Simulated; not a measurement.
# Zr3CaCu2S8, PBE: a self-consistent calculation at fixed positions

Program: an electronic-structure code (development build), plane waves with its own PAW datasets. The cell is a crystal's, with a point defect. It was generated, and needn't be a real material.

## Input

Lengths are in Å, energies in eV and positions fractional. Keys for the starting density, mixing and convergence are left out.

```yaml
crystal:
  lattice:
    - [0.017346, 5.371081, 5.060921]
    - [5.318664, -0.096551, 5.174818]
    - [5.200824, 5.367137, 0.021289]
  atoms:
    - { symbol: Zr, position: [0.620124, 0.624774, 0.634324] }
    - { symbol: Ca, position: [0.109221, 0.621618, 0.638545] }
    - { symbol: Zr, position: [0.627816, 0.625717, 0.122411] }
    - { symbol: Zr, position: [0.624623, 0.12839, 0.619398] }
    - { symbol: Cu, position: [0.007449, 0.998225, 0.996261] }
    - { symbol: Cu, position: [0.236067, 0.25288, 0.254403] }
    - { symbol: S, position: [0.367381, 0.383583, 0.377384] }
    - { symbol: S, position: [0.376435, 0.873819, 0.875981] }
    - { symbol: S, position: [0.366009, 0.378882, 0.882395] }
    - { symbol: S, position: [0.86799, 0.373258, 0.877419] }
    - { symbol: S, position: [0.88619, 0.372091, 0.36457] }
    - { symbol: S, position: [0.876184, 0.869677, 0.876642] }
    - { symbol: S, position: [0.380636, 0.873967, 0.374586] }
    - { symbol: S, position: [0.873532, 0.872841, 0.374959] }
kpoints:
  mp_grid: { grid: [3, 3, 3], shift: [0.5, 0.0, 0.5] }
magnetization:
  spin_polarized: false
scf:
  occupations: { method: fermi_dirac }
  lower_state_search: "off"
hamiltonian:
  pseudopotentials: { kind: paw }
  xc: pbe
basis:
  ecutwfc: 420
```

## Result

- Free energy: -34852.8869 eV per cell, -2489.4919 eV per atom (its zero depends on the PAW datasets)
- Energy extrapolated to zero smearing: -34852.8642 eV per cell
- Valence electrons: 132
- k-points at the start of the run: 14
- Spin: not polarised

Electrons near each atom are the smooth valence density's integral over a sphere (radii in Å: Zr 1.40, Ca 1.40, Cu 1.40, S 1.32). The spheres may overlap, only waves up to 11 Å⁻¹ are summed, and the values aren't ionic charges.

| Atom | Electrons |
|---|---|
| Zr 1 | 9.91 |
| Ca 2 | 8.81 |
| Zr 3 | 9.94 |
| Zr 4 | 9.84 |
| Cu 5 | 18.71 |
| Cu 6 | 18.83 |
| S 7 | 5.42 |
| S 8 | 5.49 |
| S 9 | 5.45 |
| S 10 | 5.45 |
| S 11 | 5.52 |
| S 12 | 5.45 |
| S 13 | 5.39 |
| S 14 | 5.45 |

Long-wave Fourier components of the smooth valence density, as its integral over the cell times exp(-iG·r), in electrons:

| h k l | d, Å | Re | Im |
|---|---|---|---|
| 0 1 0 | 6.194 | 3.84 | -4.45 |
| 1 1 1 | 6.048 | 4.73 | 4.35 |
| 1 0 0 | 6.013 | 5.27 | -3.57 |
| 0 0 1 | 6.010 | 5.64 | -4.20 |
| 1 0 1 | 5.416 | -0.04 | -2.42 |
| 0 1 1 | 5.249 | -1.69 | 2.35 |
| 1 1 0 | 5.105 | -1.13 | -2.80 |
| 1 -1 0 | 3.805 | 32.2 | 1.10 |
| 0 1 -1 | 3.747 | 30.9 | 1.34 |
| 1 1 2 | 3.735 | 30.9 | 1.49 |
| 1 2 1 | 3.708 | 30.9 | 0.97 |
| 2 1 1 | 3.683 | 31.8 | 0.63 |
| 1 0 -1 | 3.613 | 31.7 | 0.54 |
| 1 -1 1 | 3.280 | 25.8 | -24.3 |

This state isn't known to be the ground state.
